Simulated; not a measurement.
# NF3, r2SCAN: a self-consistent calculation at fixed positions

Program: an electronic-structure code (development build), plane waves with its own PAW datasets. The system is an isolated atom, molecule or cluster in a periodic box.

## Input

Lengths are in Å, energies in eV and positions fractional. Keys for the starting density, mixing and convergence are left out.

```yaml
crystal:
  lattice:
    - [11.052672, 0.0, 0.0]
    - [0.0, 10.902146, 0.0]
    - [0.0, 0.0, 10.315338]
  atoms:
    - { symbol: "N", position: [0.535801655, 0.457110134, 0.543519051] }
    - { symbol: F, position: [0.583343686, 0.422409091, 0.446438626] }
    - { symbol: F, position: [0.528608385, 0.577590909, 0.553561374] }
    - { symbol: F, position: [0.416656314, 0.428087888, 0.519955654] }
kpoints:
  mp_grid: { grid: [1, 1, 1], shift: [0.0, 0.0, 0.0] }
magnetization:
  spin_polarized: false
scf:
  occupations: { method: fermi_dirac }
  lower_state_search: "off"
hamiltonian:
  pseudopotentials: { kind: paw }
  xc: r2scan
basis:
  ecutwfc: 500
```

## Result

- Free energy: -2806.3837 eV per cell, -701.5959 eV per atom (its zero depends on the PAW datasets)
- Energy extrapolated to zero smearing: -2806.3837 eV per cell
- Valence electrons: 26
- k-points at the start of the run: 1
- Spin: not polarised

Electrons near each atom are the smooth valence density's integral over a sphere (radii in Å: N 1.02, F 0.96). The spheres may overlap, only waves up to 11 Å⁻¹ are summed, and the values aren't ionic charges.

| Atom | Electrons |
|---|---|
| N 1 | 6.59 |
| F 2 | 7.12 |
| F 3 | 6.90 |
| F 4 | 6.85 |

Long-wave Fourier components of the smooth valence density, as its integral over the cell times exp(-iG·r), in electrons:

| h k l | d, Å | Re | Im |
|---|---|---|---|
| 1 0 0 | 11.053 | -23.3 | 2.22 |
| 0 1 0 | 10.902 | -22.9 | -4.26 |
| 0 0 1 | 10.315 | -24.2 | 2.21 |
| 1 1 0 | 7.762 | 20.3 | 1.42 |
| 1 -1 0 | 7.762 | 20.7 | -5.29 |
| 1 0 1 | 7.541 | 22.5 | -4.13 |
| 1 0 -1 | 7.541 | 20.9 | 0.38 |
| 0 1 1 | 7.493 | 20.0 | 2.05 |
| 0 1 -1 | 7.493 | 22.7 | 6.06 |
| 1 1 1 | 6.202 | -18.3 | -0.32 |
| 1 1 -1 | 6.202 | -19.4 | -2.82 |
| 1 -1 1 | 6.202 | -21.3 | 7.65 |
| 1 -1 -1 | 6.202 | -17.4 | 2.01 |
| 2 0 0 | 5.526 | 16.3 | -4.03 |

This state isn't known to be the ground state.
